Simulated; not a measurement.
# SmSe2, PBE: a self-consistent calculation at fixed positions

Program: an electronic-structure code (development build), plane waves with its own PAW datasets. The system is an isolated atom, molecule or cluster in a periodic box.

## Input

Lengths are in Å, energies in eV and positions fractional. Keys for the starting density, mixing and convergence are left out.

```yaml
crystal:
  lattice:
    - [10.330398, 0.0, 0.0]
    - [0.0, 13.118122, 0.0]
    - [0.0, 0.0, 12.030553]
  atoms:
    - { symbol: Sm, position: [0.499458184, 0.440473525, 0.39202406], spin: -3.0 }
    - { symbol: Se, position: [0.456542515, 0.640477025, 0.468465926] }
    - { symbol: Se, position: [0.543457485, 0.359522975, 0.60797594] }
kpoints:
  mp_grid: { grid: [1, 1, 1], shift: [0.0, 0.0, 0.0] }
magnetization:
  spin_polarized: true
scf:
  occupations: { method: fermi_dirac }
  lower_state_search: "off"
hamiltonian:
  pseudopotentials: { kind: paw }
  xc: pbe
basis:
  ecutwfc: 420
```

## Result

- Free energy: -19181.8183 eV per cell, -6393.9394 eV per atom (its zero depends on the PAW datasets)
- Valence electrons: 48
- Spin: collinear
- Total spin moment of the cell: about -4.0 μB

Electrons near each atom are the smooth valence density's integral over a sphere (radii in Å: Sm 1.40, Se 1.40). The spheres may overlap, only waves up to 11 Å⁻¹ are summed, and the values aren't ionic charges. The spin moments are the program's own, from other spheres that don't overlap.

| Atom | Electrons | Spin moment, μB |
|---|---|---|
| Sm 1 | 13.71 | -5.63 |
| Se 2 | 14.75 | 0.57 |
| Se 3 | 14.74 | 0.59 |

Long-wave Fourier components of the smooth valence density, as its integral over the cell times exp(-iG·r), in electrons:

| h k l | d, Å | Re | Im |
|---|---|---|---|
| 0 1 0 | 13.118 | -33.9 | -5.30 |
| 0 0 1 | 12.031 | -39.4 | -2.21 |
| 1 0 0 | 10.330 | -44.7 | -0.05 |
| 0 1 1 | 8.867 | 34.4 | 5.56 |
| 0 1 -1 | 8.867 | 20.9 | -2.30 |
| 1 1 0 | 8.116 | 38.1 | 5.13 |
| 1 -1 0 | 8.116 | 25.4 | -5.00 |
| 1 0 1 | 7.838 | 33.3 | 3.19 |
| 1 0 -1 | 7.838 | 40.1 | -1.50 |
| 1 1 1 | 6.728 | -35.2 | -4.76 |
| 1 1 -1 | 6.728 | -27.3 | 0.41 |
| 1 -1 1 | 6.728 | -12.1 | -4.13 |
| 1 -1 -1 | 6.728 | -28.6 | 6.29 |
| 0 2 0 | 6.559 | 4.09 | 8.91 |

This state isn't known to be the ground state.
